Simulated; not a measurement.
# Cl8Be4, a composed functional: a self-consistent calculation at fixed positions

Program: an electronic-structure code (development build), plane waves with its own PAW datasets. The cell is strained, with displaced atoms. It was generated, and needn't be a real material.

## Input

Lengths are in Å, energies in eV and positions fractional. Keys for the starting density, mixing and convergence are left out.

```yaml
crystal:
  lattice:
    - [2.775806, 5.032604, 8.210344]
    - [5.538986, -0.095571, 0.064026]
    - [2.64916, 4.772235, -2.531261]
  atoms:
    - { symbol: Cl, position: [0.053042, 0.128169, 0.174501] }
    - { symbol: Cl, position: [0.549828, 0.095302, 0.647951] }
    - { symbol: Cl, position: [0.432666, 0.910875, 0.355851] }
    - { symbol: Cl, position: [0.940884, 0.9045, 0.826767] }
    - { symbol: Cl, position: [0.194559, 0.337412, 0.558504] }
    - { symbol: Cl, position: [0.699913, 0.33474, 0.103005] }
    - { symbol: Cl, position: [0.318844, 0.664279, 0.915578] }
    - { symbol: Cl, position: [0.81136, 0.66247, 0.418208] }
    - { symbol: Be, position: [0.132404, 0.96876, 0.910509] }
    - { symbol: Be, position: [0.621603, 0.986406, 0.378645] }
    - { symbol: Be, position: [0.382762, 0.996249, 0.632154] }
    - { symbol: Be, position: [0.874757, 0.016978, 0.118769] }
kpoints:
  mp_grid: { grid: [2, 4, 4], shift: [0.0, 0.0, 0.5] }
magnetization:
  spin_polarized: false
scf:
  occupations: { method: fermi_dirac }
  lower_state_search: "off"
hamiltonian:
  pseudopotentials: { kind: paw }
  xc:
    exchange: { pbe: { weight: 1.0, kappa: 0.462, mu: 0.1202 } }
    correlation: pbe
basis:
  ecutwfc: 420
```

## Result

- Free energy: -8815.5658 eV per cell, -734.6305 eV per atom (its zero depends on the PAW datasets)
- Energy extrapolated to zero smearing: -8815.5658 eV per cell
- Valence electrons: 64
- k-points at the start of the run: 16
- Spin: not polarised

Electrons near each atom are the smooth valence density's integral over a sphere (radii in Å: Cl 1.28, Be 1.31). The spheres may overlap, only waves up to 11 Å⁻¹ are summed, and the values aren't ionic charges.

| Atom | Electrons |
|---|---|
| Cl 1 | 6.21 |
| Cl 2 | 6.36 |
| Cl 3 | 6.33 |
| Cl 4 | 6.21 |
| Cl 5 | 6.16 |
| Cl 6 | 6.21 |
| Cl 7 | 6.22 |
| Cl 8 | 6.19 |
| Be 9 | 1.87 |
| Be 10 | 2.34 |
| Be 11 | 2.81 |
| Be 12 | 2.14 |

Long-wave Fourier components of the smooth valence density, as its integral over the cell times exp(-iG·r), in electrons:

| h k l | d, Å | Re | Im |
|---|---|---|---|
| 1 0 0 | 9.606 | -0.09 | -0.28 |
| 0 0 1 | 5.443 | -2.41 | -1.33 |
| 0 1 0 | 4.891 | 10.4 | -0.86 |
| 1 0 1 | 4.878 | 11.9 | -0.30 |
| 1 1 0 | 4.827 | -0.97 | -1.10 |
| 2 0 0 | 4.803 | 0.29 | 2.46 |
| 1 1 1 | 4.741 | 11.8 | -0.15 |
| 0 1 1 | 4.666 | -3.81 | 1.33 |
| 1 0 -1 | 4.605 | 0.78 | 1.57 |
| 1 -1 0 | 4.005 | -0.70 | 0.70 |
| 2 1 1 | 3.931 | -1.02 | 0.20 |
| 2 1 0 | 3.901 | 0.53 | 0.51 |
| 1 -1 -1 | 3.806 | 2.45 | 0.74 |
| 2 0 1 | 3.728 | -1.66 | 1.84 |

This state isn't known to be the ground state.
